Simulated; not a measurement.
# Se6B2Tl2, HSE06: a self-consistent calculation at fixed positions

Program: an electronic-structure code (development build), plane waves with its own PAW datasets. The cell is strained, with displaced atoms. It was generated, and needn't be a real material.

## Input

Lengths are in Å, energies in eV and positions fractional. Keys for the starting density, mixing and convergence are left out.

```yaml
crystal:
  lattice:
    - [-2.858781, 0.003945, 6.459753]
    - [6.199672, 0.003928, 0.002887]
    - [1.674302, 6.088436, 3.236742]
  atoms:
    - { symbol: Se, position: [0.090871, 0.08644, 0.87174] }
    - { symbol: Se, position: [0.9364, 0.472351, 0.149938] }
    - { symbol: B, position: [0.752622, 0.809195, 0.012552] }
    - { symbol: B, position: [0.781068, 0.323401, 0.972315] }
    - { symbol: Se, position: [0.526747, 0.992951, 0.084686] }
    - { symbol: Se, position: [0.644166, 0.574517, 0.88908] }
    - { symbol: Se, position: [0.730454, 0.636472, 0.317425] }
    - { symbol: Se, position: [0.033928, 0.418275, 0.666915] }
    - { symbol: Tl, position: [0.106065, 0.052474, 0.380897] }
    - { symbol: Tl, position: [0.494245, 0.981794, 0.640314] }
kpoints:
  mp_grid: { grid: [2, 2, 2], shift: [0, 0, 0] }
magnetization:
  spin_polarized: false
scf:
  occupations: { method: gaussian, width: 0.0319 }
hamiltonian:
  pseudopotentials: { kind: paw }
  xc: hse06
basis:
  ecutwfc: 420
```

## Result

The hybrid ran on the mesh above. Its free energy and density were then corrected to a 3×4×3 mesh, by adding the change that a PBE run showed between the two meshes.

- Free energy: -56031.8512 eV per cell, -5603.1851 eV per atom (its zero depends on the PAW datasets)
- Valence electrons: 128
- k-points at the start of the run: 8
- Spin: not polarised

Electrons near each atom are the smooth valence density's integral over a sphere (radii in Å: Se 1.40, B 1.15, Tl 1.40). The spheres may overlap, only waves up to 11 Å⁻¹ are summed, and the values aren't ionic charges.

| Atom | Electrons |
|---|---|
| Se 1 | 15.09 |
| Se 2 | 15.16 |
| B 3 | 3.02 |
| B 4 | 3.13 |
| Se 5 | 15.28 |
| Se 6 | 15.27 |
| Se 7 | 15.15 |
| Se 8 | 15.03 |
| Tl 9 | 11.15 |
| Tl 10 | 11.14 |

Long-wave Fourier components of the smooth valence density, as its integral over the cell times exp(-iG·r), in electrons:

| h k l | d, Å | Re | Im |
|---|---|---|---|
| 0 0 1 | 6.085 | 18.8 | 1.28 |
| 1 0 1 | 5.711 | 7.09 | 13.3 |
| 1 0 0 | 5.702 | 12.5 | 20.1 |
| 1 -1 0 | 5.506 | -0.11 | -7.41 |
| 0 1 1 | 5.144 | 10.9 | 3.25 |
| 0 1 0 | 5.136 | -1.83 | -1.08 |
| 1 -1 -1 | 4.083 | 12.9 | -5.23 |
| 1 -1 1 | 4.082 | -13.9 | -1.15 |
| 1 1 1 | 3.601 | 2.14 | -0.12 |
| 1 0 2 | 3.438 | -16.6 | 3.13 |
| 1 0 -1 | 3.433 | -19.6 | 9.62 |
| 2 -1 1 | 3.343 | -11.3 | -7.84 |
| 2 -1 0 | 3.341 | 18.1 | 6.55 |
| 0 1 2 | 3.302 | 7.77 | 1.61 |

This state isn't known to be the ground state.
